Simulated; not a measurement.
# CdSe, r2SCAN: a self-consistent calculation at fixed positions

Program: an electronic-structure code (development build), plane waves with its own PAW datasets. The cell is a known structure type with other elements put in, at an estimated volume. It was generated, and needn't be a real material.

## Input

Lengths are in Å, energies in eV and positions fractional. Keys for the starting density, mixing and convergence are left out.

```yaml
crystal:
  lattice:
    - [0.0, 3.025534, 3.025534]
    - [3.025534, 0.0, 3.025534]
    - [3.025534, 3.025534, 0.0]
  atoms:
    - { symbol: Cd, position: [0.0, 0.0, 0.0] }
    - { symbol: Se, position: [0.25, 0.25, 0.25] }
kpoints:
  mp_grid: { grid: [5, 5, 5], shift: [0.0, 0.0, 0.0] }
magnetization:
  spin_polarized: false
scf:
  occupations: { method: fermi_dirac, width: 0.0704 }
  lower_state_search: "off"
hamiltonian:
  pseudopotentials: { kind: paw }
  xc: r2scan
basis:
  ecutwfc: 500
```

## Result

- Free energy: -13747.8095 eV per cell, -6873.9047 eV per atom (its zero depends on the PAW datasets)
- Energy extrapolated to zero smearing: -13747.8095 eV per cell
- Valence electrons: 36
- k-points at the start of the run: 10
- Spin: not polarised

Electrons near each atom are the smooth valence density's integral over a sphere (radii in Å: Cd 1.40, Se 1.40). The spheres may overlap, only waves up to 11 Å⁻¹ are summed, and the values aren't ionic charges.

| Atom | Electrons |
|---|---|
| Cd 1 | 18.77 |
| Se 2 | 15.15 |

Long-wave Fourier components of the smooth valence density, as its integral over the cell times exp(-iG·r), in electrons:

| h k l | d, Å | Re | Im |
|---|---|---|---|
| 1 1 1 | 3.494 | 14.7 | 12.0 |
| 0 0 1 | 3.494 | 14.7 | -12.0 |
| 0 1 0 | 3.494 | 14.7 | -12.0 |
| 1 0 0 | 3.494 | 14.7 | -12.0 |
| 0 1 1 | 3.026 | 2.56 | 0.00 |
| 1 0 1 | 3.026 | 2.56 | 0.00 |
| 1 1 0 | 3.026 | 2.56 | 0.00 |
| 0 1 -1 | 2.139 | 18.3 | 0.00 |
| 1 0 -1 | 2.139 | 18.3 | 0.00 |
| 1 1 2 | 2.139 | 18.3 | 0.00 |
| 1 2 1 | 2.139 | 18.3 | 0.00 |
| 1 -1 0 | 2.139 | 18.3 | 0.00 |
| 2 1 1 | 2.139 | 18.3 | 0.00 |
| 0 1 2 | 1.825 | 8.20 | 7.01 |

This state isn't known to be the ground state.
